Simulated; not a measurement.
# Rb4Cu2S6, PBE: a self-consistent calculation at fixed positions

Program: an electronic-structure code (development build), plane waves with its own PAW datasets. The cell is a known structure type with other elements put in, then strained and with its atoms displaced. It was generated, and needn't be a real material.

## Input

Lengths are in Å, energies in eV and positions fractional. Keys for the starting density, mixing and convergence are left out.

```yaml
crystal:
  lattice:
    - [0.195368, 6.591347, 0.162485]
    - [6.561205, -3.105489, -0.125666]
    - [1.317439, 3.143502, -7.852292]
  atoms:
    - { symbol: Rb, position: [0.860778, 0.586941, 0.820877] }
    - { symbol: Rb, position: [0.142166, 0.455981, 0.197287] }
    - { symbol: Rb, position: [0.285975, 0.203436, 0.654615] }
    - { symbol: Rb, position: [0.706025, 0.755855, 0.387354] }
    - { symbol: Cu, position: [0.408228, 0.036482, 0.160554] }
    - { symbol: Cu, position: [0.53597, 0.9515, 0.819094] }
    - { symbol: S, position: [0.759098, 0.979696, 0.010985] }
    - { symbol: S, position: [0.279282, 0.993201, 0.987486] }
    - { symbol: S, position: [0.583821, 0.390841, 0.216302] }
    - { symbol: S, position: [0.420995, 0.628416, 0.773245] }
    - { symbol: S, position: [0.19061, 0.816274, 0.391611] }
    - { symbol: S, position: [0.766608, 0.173642, 0.611311] }
kpoints:
  mp_grid: { grid: [3, 3, 3], shift: [0.5, 0.0, 0.5] }
magnetization:
  spin_polarized: false
scf:
  occupations: { method: fermi_dirac }
  lower_state_search: "off"
hamiltonian:
  pseudopotentials: { kind: paw }
  xc: pbe
basis:
  ecutwfc: 420
```

## Result

- Free energy: -31735.9254 eV per cell, -2644.6604 eV per atom (its zero depends on the PAW datasets)
- Energy extrapolated to zero smearing: -31735.6967 eV per cell
- Valence electrons: 110
- k-points at the start of the run: 14
- Spin: not polarised

Electrons near each atom are the smooth valence density's integral over a sphere (radii in Å: Rb 1.40, Cu 1.40, S 1.32). The spheres may overlap, only waves up to 11 Å⁻¹ are summed, and the values aren't ionic charges.

| Atom | Electrons |
|---|---|
| Rb 1 | 7.47 |
| Rb 2 | 7.47 |
| Rb 3 | 7.49 |
| Rb 4 | 7.49 |
| Cu 5 | 19.09 |
| Cu 6 | 19.33 |
| S 7 | 5.09 |
| S 8 | 5.87 |
| S 9 | 5.15 |
| S 10 | 5.24 |
| S 11 | 5.24 |
| S 12 | 5.32 |

Long-wave Fourier components of the smooth valence density, as its integral over the cell times exp(-iG·r), in electrons:

| h k l | d, Å | Re | Im |
|---|---|---|---|
| 0 0 1 | 7.918 | 17.1 | 2.29 |
| 0 1 0 | 6.564 | 30.2 | 4.90 |
| 1 0 1 | 5.699 | -25.2 | -8.11 |
| 1 -1 0 | 5.596 | -22.8 | -5.98 |
| 1 0 0 | 5.589 | -32.9 | -5.12 |
| 0 1 1 | 5.506 | 10.7 | 3.74 |
| 1 -1 1 | 5.207 | -30.4 | -5.10 |
| 0 1 -1 | 4.697 | 18.4 | -3.47 |
| 1 -1 -1 | 4.121 | -1.01 | -0.74 |
| 1 0 2 | 4.034 | 0.02 | 6.82 |
| 0 0 2 | 3.959 | -24.5 | -1.40 |
| 1 0 -1 | 3.918 | -1.09 | 0.06 |
| 1 1 1 | 3.750 | -14.2 | -6.29 |
| 1 -1 2 | 3.683 | 1.30 | 0.84 |

This state isn't known to be the ground state.
